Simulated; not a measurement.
# NiF, a composed functional: a self-consistent calculation at fixed positions

Program: an electronic-structure code (development build), plane waves with its own PAW datasets. The cell is a known structure type with other elements put in, at an estimated volume. It was generated, and needn't be a real material.

## Input

Lengths are in Å, energies in eV and positions fractional. Keys for the starting density, mixing and convergence are left out.

```yaml
crystal:
  lattice:
    - [2.99059559, 0.0, 0.0]
    - [0.0, 2.99059559, 0.0]
    - [0.0, 0.0, 5.1836999]
  atoms:
    - { symbol: Ni, position: [0.0, 0.0, 0.0], spin: 2.0 }
    - { symbol: F, position: [0.5, 0.5, 0.5] }
kpoints:
  mp_grid: { grid: [6, 6, 4], shift: [0, 0, 0] }
magnetization:
  spin_polarized: true
scf:
  occupations: { method: fermi_dirac, width: 0.0478 }
hamiltonian:
  pseudopotentials: { kind: paw }
  xc: { preset: r2scan0, exx: 0.124 }
basis:
  ecutwfc: 500
```

## Result

- Free energy: -6648.8431 eV per cell, -3324.4216 eV per atom (its zero depends on the PAW datasets)
- Energy extrapolated to zero smearing: -6648.8420 eV per cell
- Valence electrons: 25
- k-points at the start of the run: 30
- Spin: collinear
- Total spin moment of the cell: about 1.3 μB

Electrons near each atom are the smooth valence density's integral over a sphere (radii in Å: Ni 1.38, F 0.96). The spheres may overlap, only waves up to 11 Å⁻¹ are summed, and the values aren't ionic charges. The spin moments are the program's own, from other spheres that don't overlap.

| Atom | Electrons | Spin moment, μB |
|---|---|---|
| Ni 1 | 16.57 | 1.28 |
| F 2 | 6.52 | 0.13 |

Long-wave Fourier components of the smooth valence density, as its integral over the cell times exp(-iG·r), in electrons:

| h k l | d, Å | Re | Im |
|---|---|---|---|
| 0 0 1 | 5.184 | 9.23 | 0.00 |
| 0 1 0 | 2.991 | 7.91 | 0.00 |
| 1 0 0 | 2.991 | 7.87 | 0.00 |
| 0 0 2 | 2.592 | 17.7 | 0.00 |
| 0 1 1 | 2.590 | 17.5 | 0.00 |
| 0 1 -1 | 2.590 | 17.5 | 0.00 |
| 1 0 1 | 2.590 | 17.5 | 0.00 |
| 1 0 -1 | 2.590 | 17.5 | 0.00 |
| 1 1 0 | 2.115 | 15.1 | 0.00 |
| 1 -1 0 | 2.115 | 15.1 | 0.00 |
| 0 1 2 | 1.959 | 6.76 | 0.00 |
| 0 1 -2 | 1.959 | 6.76 | 0.00 |
| 1 0 2 | 1.959 | 6.73 | 0.00 |
| 1 0 -2 | 1.959 | 6.73 | 0.00 |

A later search on this cell and these settings reached a state 14 meV per atom lower, so the state above isn't the ground state.
